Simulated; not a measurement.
# B3BiO6, a composed functional: a self-consistent calculation at fixed positions

Program: an electronic-structure code (development build), plane waves with its own PAW datasets. The cell is a slab in vacuum. It was generated, and needn't be a real material.

## Input

Lengths are in Å, energies in eV and positions fractional. Keys for the starting density, mixing and convergence are left out.

```yaml
crystal:
  lattice:
    - [4.199076, 0.0, 0.0]
    - [-1.396834, 6.091417, 0.0]
    - [0.0, 0.0, 20.17796162]
  atoms:
    - { symbol: B, position: [0.982856, 0.413986, 0.57566616] }
    - { symbol: B, position: [0.550013, 0.612015, 0.55324881] }
    - { symbol: B, position: [0.901244, 0.269455, 0.45531296] }
    - { symbol: Bi, position: [0.170776, 0.943695, 0.51621568] }
    - { symbol: O, position: [0.691739, 0.453635, 0.57874833] }
    - { symbol: O, position: [0.74978, 0.428159, 0.44239445] }
    - { symbol: O, position: [0.706973, 0.802694, 0.53205411] }
    - { symbol: O, position: [0.947147, 0.111913, 0.42125167] }
    - { symbol: O, position: [0.986671, 0.252749, 0.52432555] }
    - { symbol: O, position: [0.216951, 0.594566, 0.55466779] }
kpoints:
  mp_grid: { grid: [5, 3, 1], shift: [0.5, 0.5, 0.0] }
magnetization:
  spin_polarized: false
scf:
  occupations: { method: fermi_dirac }
  lower_state_search: "off"
hamiltonian:
  pseudopotentials: { kind: paw }
  xc: { exchange: { b88: 0.12, slater: 0.88 }, correlation: lyp }
efield:
  axis: 3
  dipole_correction: true
  amplitude: -0.085
basis:
  ecutwfc: 420
```

## Result

- Free energy: -15770.8957 eV per cell, -1577.0896 eV per atom (its zero depends on the PAW datasets)
- Energy extrapolated to zero smearing: -15770.8921 eV per cell
- Valence electrons: 60
- k-points at the start of the run: 8
- Spin: not polarised

Electrons near each atom are the smooth valence density's integral over a sphere (radii in Å: B 1.15, Bi 1.40, O 0.95). The spheres may overlap, only waves up to 11 Å⁻¹ are summed, and the values aren't ionic charges.

| Atom | Electrons |
|---|---|
| B 1 | 5.30 |
| B 2 | 5.68 |
| B 3 | 5.94 |
| Bi 4 | 12.82 |
| O 5 | 6.07 |
| O 6 | 5.69 |
| O 7 | 5.98 |
| O 8 | 5.80 |
| O 9 | 5.94 |
| O 10 | 6.03 |

Long-wave Fourier components of the smooth valence density, as the integral over the cell of the density times exp(-iG·r), in electrons:

| h k l | d, Å | Re | Im |
|---|---|---|---|
| 0 0 1 | 20.178 | -56.2 | 4.80 |
| 0 0 2 | 10.089 | 45.9 | -8.91 |
| 0 0 3 | 6.726 | -31.6 | 11.9 |
| 0 1 0 | 6.091 | -1.56 | -2.69 |
| 0 1 1 | 5.832 | -3.46 | -2.18 |
| 0 1 -1 | 5.832 | 4.76 | 6.18 |
| 0 1 2 | 5.215 | 9.34 | 6.71 |
| 0 1 -2 | 5.215 | -5.68 | -7.07 |
| 0 0 4 | 5.045 | 16.7 | -13.6 |
| 0 1 3 | 4.515 | -14.8 | -9.33 |
| 0 1 -3 | 4.515 | 4.47 | 5.06 |
| 1 0 0 | 4.093 | 14.0 | 5.06 |
| 0 0 5 | 4.036 | -3.94 | 14.2 |
| 1 0 1 | 4.011 | -11.4 | -6.11 |

This state isn't known to be the ground state.
